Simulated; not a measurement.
# Sn4Ir4Sr2Ga2Co2Tl2, PBE: a self-consistent calculation at fixed positions

Program: an electronic-structure code (development build), plane waves with its own PAW datasets. The cell is a stack of two films. It was generated, and needn't be a real material.

## Input

Lengths are in Å, energies in eV and positions fractional. Keys for the starting density, mixing and convergence are left out.

```yaml
crystal:
  lattice:
    - [4.249622, -0.023607, -0.008791]
    - [2.104365, 3.656676, -0.036231]
    - [-0.046846, -0.195881, 22.978688]
  atoms:
    - { symbol: Sn, position: [0.317176, 0.25478, 0.136152] }
    - { symbol: Sn, position: [0.363989, 0.286911, 0.354401] }
    - { symbol: Sn, position: [0.63488, 0.617593, 0.022807] }
    - { symbol: Sn, position: [0.68474, 0.582865, 0.241137] }
    - { symbol: Ir, position: [0.023346, 0.962854, 0.082629] }
    - { symbol: Ir, position: [0.012332, 0.94246, 0.296322] }
    - { symbol: Ir, position: [0.008168, 0.910646, 0.184475] }
    - { symbol: Ir, position: [0.980447, 0.956488, 0.407024] }
    - { symbol: Sr, position: [0.01541, 0.939411, 0.662937] }
    - { symbol: Sr, position: [0.015481, 0.950325, 0.93312] }
    - { symbol: Ga, position: [0.693353, 0.632379, 0.545525] }
    - { symbol: Ga, position: [0.693347, 0.624005, 0.811983] }
    - { symbol: Co, position: [0.65431, 0.626834, 0.636072] }
    - { symbol: Co, position: [0.652323, 0.613112, 0.910175] }
    - { symbol: Tl, position: [0.349553, 0.298381, 0.510193] }
    - { symbol: Tl, position: [0.35135, 0.278568, 0.786816] }
kpoints:
  mp_grid: { grid: [5, 5, 1], shift: [0.5, 0.0, 0.5] }
magnetization:
  spin_polarized: false
scf:
  occupations: { method: gaussian, width: 0.1422 }
  lower_state_search: "off"
hamiltonian:
  pseudopotentials: { kind: paw }
  xc: pbe
basis:
  ecutwfc: 420
```

## Result

- Free energy: -119625.1896 eV per cell, -7476.5744 eV per atom (its zero depends on the PAW datasets)
- Energy extrapolated to zero smearing: -119625.1241 eV per cell
- Valence electrons: 230
- k-points at the start of the run: 13
- Spin: not polarised

Electrons near each atom are the smooth valence density's integral over a sphere (radii in Å: Sn 1.40, Ir 1.40, Sr 1.40, Ga 1.40, Co 1.39, Tl 1.40). The spheres may overlap, only waves up to 11 Å⁻¹ are summed, and the values aren't ionic charges.

| Atom | Electrons |
|---|---|
| Sn 1 | 12.52 |
| Sn 2 | 12.34 |
| Sn 3 | 12.38 |
| Sn 4 | 12.38 |
| Ir 5 | 16.23 |
| Ir 6 | 16.13 |
| Ir 7 | 16.35 |
| Ir 8 | 15.84 |
| Sr 9 | 8.34 |
| Sr 10 | 8.42 |
| Ga 11 | 12.41 |
| Ga 12 | 12.34 |
| Co 13 | 16.90 |
| Co 14 | 16.89 |
| Tl 15 | 11.42 |
| Tl 16 | 11.52 |

Long-wave Fourier components of the smooth valence density, as its integral over the cell times exp(-iG·r), in electrons:

| h k l | d, Å | Re | Im |
|---|---|---|---|
| 0 0 1 | 22.976 | 7.30 | -23.3 |
| 0 0 2 | 11.488 | -6.18 | -4.41 |
| 0 0 3 | 7.659 | -4.36 | 11.1 |
| 0 0 4 | 5.744 | -21.2 | -10.4 |
| 0 0 5 | 4.595 | 2.64 | 2.32 |
| 0 0 6 | 3.829 | 1.07 | 7.45 |
| 1 0 0 | 3.695 | 5.52 | 25.3 |
| 0 1 0 | 3.668 | -1.26 | 30.0 |
| 1 1 0 | 3.659 | 16.5 | -22.5 |
| 1 0 1 | 3.651 | -19.4 | -29.0 |
| 1 0 -1 | 3.645 | 25.3 | 39.1 |
| 0 1 -1 | 3.632 | 11.7 | 46.8 |
| 1 1 -1 | 3.621 | -21.2 | 10.8 |
| 0 1 1 | 3.612 | -10.2 | -26.4 |

This state isn't known to be the ground state.
